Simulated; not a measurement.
# O10Sr2CsTa3, r2SCAN: a self-consistent calculation at fixed positions

Program: an electronic-structure code (development build), plane waves with its own PAW datasets. The cell is strained, with displaced atoms. It was generated, and needn't be a real material.

## Input

Lengths are in Å, energies in eV and positions fractional. Keys for the starting density, mixing and convergence are left out.

```yaml
crystal:
  lattice:
    - [3.96159556, 0.02182976, -0.01184697]
    - [0.02182976, 3.97214483, -0.00533882]
    - [-0.04720528, -0.021273, 15.91099546]
  atoms:
    - { symbol: O, position: [0.97299597, 0.4651124, 0.25590468] }
    - { symbol: O, position: [0.50294039, 0.02916383, 0.26007573] }
    - { symbol: O, position: [0.96287181, 0.51434243, 0.7423493] }
    - { symbol: O, position: [0.51566483, 0.01800535, 0.74063921] }
    - { symbol: Sr, position: [0.52768971, 0.49290515, 0.14110257] }
    - { symbol: Sr, position: [0.49264022, 0.49456011, 0.85322742] }
    - { symbol: O, position: [0.01998295, 0.00649095, 0.39768042] }
    - { symbol: O, position: [0.99784031, 0.9883791, 0.60116756] }
    - { symbol: Cs, position: [0.48124732, 0.47957341, 0.49499651] }
    - { symbol: Ta, position: [0.99878429, 0.99197275, 0.27931898] }
    - { symbol: Ta, position: [0.98646661, 0.02466131, 0.71476005] }
    - { symbol: O, position: [0.0037556, 0.99825939, 0.13351998] }
    - { symbol: O, position: [0.98809534, 0.02239998, 0.87770542] }
    - { symbol: O, position: [0.98545887, 0.4743996, 0.00176381] }
    - { symbol: O, position: [0.48084471, 0.9973826, 0.9993801] }
    - { symbol: Ta, position: [0.01376212, 0.99224437, 0.99671102] }
kpoints:
  mp_grid: { grid: [5, 5, 2], shift: [0.0, 0.5, 0.0] }
magnetization:
  spin_polarized: false
scf:
  occupations: { method: fermi_dirac, width: 0.0651 }
  lower_state_search: "off"
hamiltonian:
  pseudopotentials: { kind: paw }
  xc: r2scan
basis:
  ecutwfc: 500
```

## Result

- Free energy: -48338.5168 eV per cell, -3021.1573 eV per atom (its zero depends on the PAW datasets)
- Energy extrapolated to zero smearing: -48338.5168 eV per cell
- Valence electrons: 128
- k-points at the start of the run: 26
- Spin: not polarised

Electrons near each atom are the smooth valence density's integral over a sphere (radii in Å: O 0.95, Sr 1.40, Cs 1.40, Ta 1.40). The spheres may overlap, only waves up to 11 Å⁻¹ are summed, and the values aren't ionic charges.

| Atom | Electrons |
|---|---|
| O 1 | 5.82 |
| O 2 | 5.80 |
| O 3 | 5.80 |
| O 4 | 5.82 |
| Sr 5 | 8.01 |
| Sr 6 | 8.00 |
| O 7 | 5.67 |
| O 8 | 5.69 |
| Cs 9 | 6.68 |
| Ta 10 | 11.71 |
| Ta 11 | 11.82 |
| O 12 | 5.69 |
| O 13 | 5.77 |
| O 14 | 5.83 |
| O 15 | 5.85 |
| Ta 16 | 11.99 |

Long-wave Fourier components of the smooth valence density, as the integral over the cell of the density times exp(-iG·r), in electrons:

| h k l | d, Å | Re | Im |
|---|---|---|---|
| 0 0 1 | 15.911 | 20.1 | -0.35 |
| 0 0 2 | 7.955 | -14.8 | -0.08 |
| 0 0 3 | 5.304 | 11.7 | 0.70 |
| 0 0 4 | 3.978 | 25.0 | 2.69 |
| 0 1 0 | 3.972 | 28.9 | -5.04 |
| 1 0 0 | 3.961 | 28.7 | 2.53 |
| 0 1 -1 | 3.856 | 0.90 | -0.09 |
| 0 1 1 | 3.851 | 0.43 | -0.69 |
| 1 0 -1 | 3.849 | 2.22 | 0.90 |
| 1 0 1 | 3.839 | -0.04 | 0.13 |
| 0 1 -2 | 3.557 | -5.76 | 2.06 |
| 1 0 -2 | 3.554 | -6.76 | -4.09 |
| 0 1 2 | 3.550 | -4.14 | 2.10 |
| 1 0 2 | 3.538 | -3.16 | -5.46 |

This state isn't known to be the ground state.
